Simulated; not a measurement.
# V2F6, r2SCAN: a self-consistent calculation at fixed positions

Program: an electronic-structure code (development build), plane waves with its own PAW datasets. The cell matches entry 1000468 of the Crystallography Open Database, at 1.039 times its volume per atom.

## Input

Lengths are in Å, energies in eV and positions fractional. Keys for the starting density, mixing and convergence are left out.

```yaml
crystal:
  lattice:
    - [2.61743173, 1.51117178, 4.53728347]
    - [-2.61743173, 1.51117178, 4.53728347]
    - [0.0, -3.02235369, 4.53728347]
  atoms:
    - { symbol: V, position: [0.0, 0.0, 0.0], spin: 2.0 }
    - { symbol: V, position: [0.5, 0.5, 0.5], spin: 2.0 }
    - { symbol: F, position: [0.6501, 0.8499, 0.25] }
    - { symbol: F, position: [0.25, 0.6501, 0.8499] }
    - { symbol: F, position: [0.8499, 0.25, 0.6501] }
    - { symbol: F, position: [0.3499, 0.1501, 0.75] }
    - { symbol: F, position: [0.75, 0.3499, 0.1501] }
    - { symbol: F, position: [0.1501, 0.75, 0.3499] }
kpoints:
  mp_grid: { grid: [4, 4, 4], shift: [0.0, 0.0, 0.0] }
magnetization:
  spin_polarized: true
scf:
  occupations: { method: fermi_dirac }
hamiltonian:
  pseudopotentials: { kind: paw }
  xc: r2scan
basis:
  ecutwfc: 500
```

## Result

- Free energy: -10701.4327 eV per cell, -1337.6791 eV per atom (its zero depends on the PAW datasets)
- Energy extrapolated to zero smearing: -10701.4199 eV per cell
- Valence electrons: 68
- k-points at the start of the run: 36 (the crystal's symmetry wasn't imposed)
- Spin: collinear
- Total spin moment of the cell: about 4.0 μB

Electrons near each atom are the smooth valence density's integral over a sphere (radii in Å: V 1.40, F 0.96). The spheres may overlap, only waves up to 11 Å⁻¹ are summed, and the values aren't ionic charges. The spin moments are the program's own, from other spheres that don't overlap.

| Atom | Electrons | Spin moment, μB |
|---|---|---|
| V 1 | 12.63 | 1.57 |
| V 2 | 12.63 | 1.57 |
| F 3 | 6.77 | 0.01 |
| F 4 | 6.77 | 0.01 |
| F 5 | 6.77 | 0.02 |
| F 6 | 6.77 | 0.01 |
| F 7 | 6.77 | 0.01 |
| F 8 | 6.77 | 0.02 |

Long-wave Fourier components of the smooth valence density, as its integral over the cell times exp(-iG·r), in electrons:

| h k l | d, Å | Re | Im |
|---|---|---|---|
| 0 0 1 | 4.301 | -0.03 | 0.00 |
| 1 0 0 | 4.301 | 0.03 | 0.00 |
| 0 1 1 | 3.773 | 26.0 | 0.00 |
| 1 0 1 | 3.773 | 26.0 | 0.00 |
| 1 1 0 | 3.773 | 26.0 | 0.00 |
| 1 1 2 | 2.722 | 8.84 | 0.00 |
| 1 2 1 | 2.722 | 8.82 | 0.00 |
| 2 1 1 | 2.722 | 8.84 | 0.00 |
| 0 1 -1 | 2.617 | 1.54 | 0.00 |
| 1 0 -1 | 2.617 | 1.54 | 0.00 |
| 1 -1 0 | 2.617 | 1.54 | 0.00 |
| 1 2 2 | 2.334 | 0.04 | 0.00 |
| 2 2 1 | 2.334 | -0.04 | 0.00 |
| 2 2 2 | 2.269 | -14.0 | 0.00 |

This state isn't known to be the ground state.
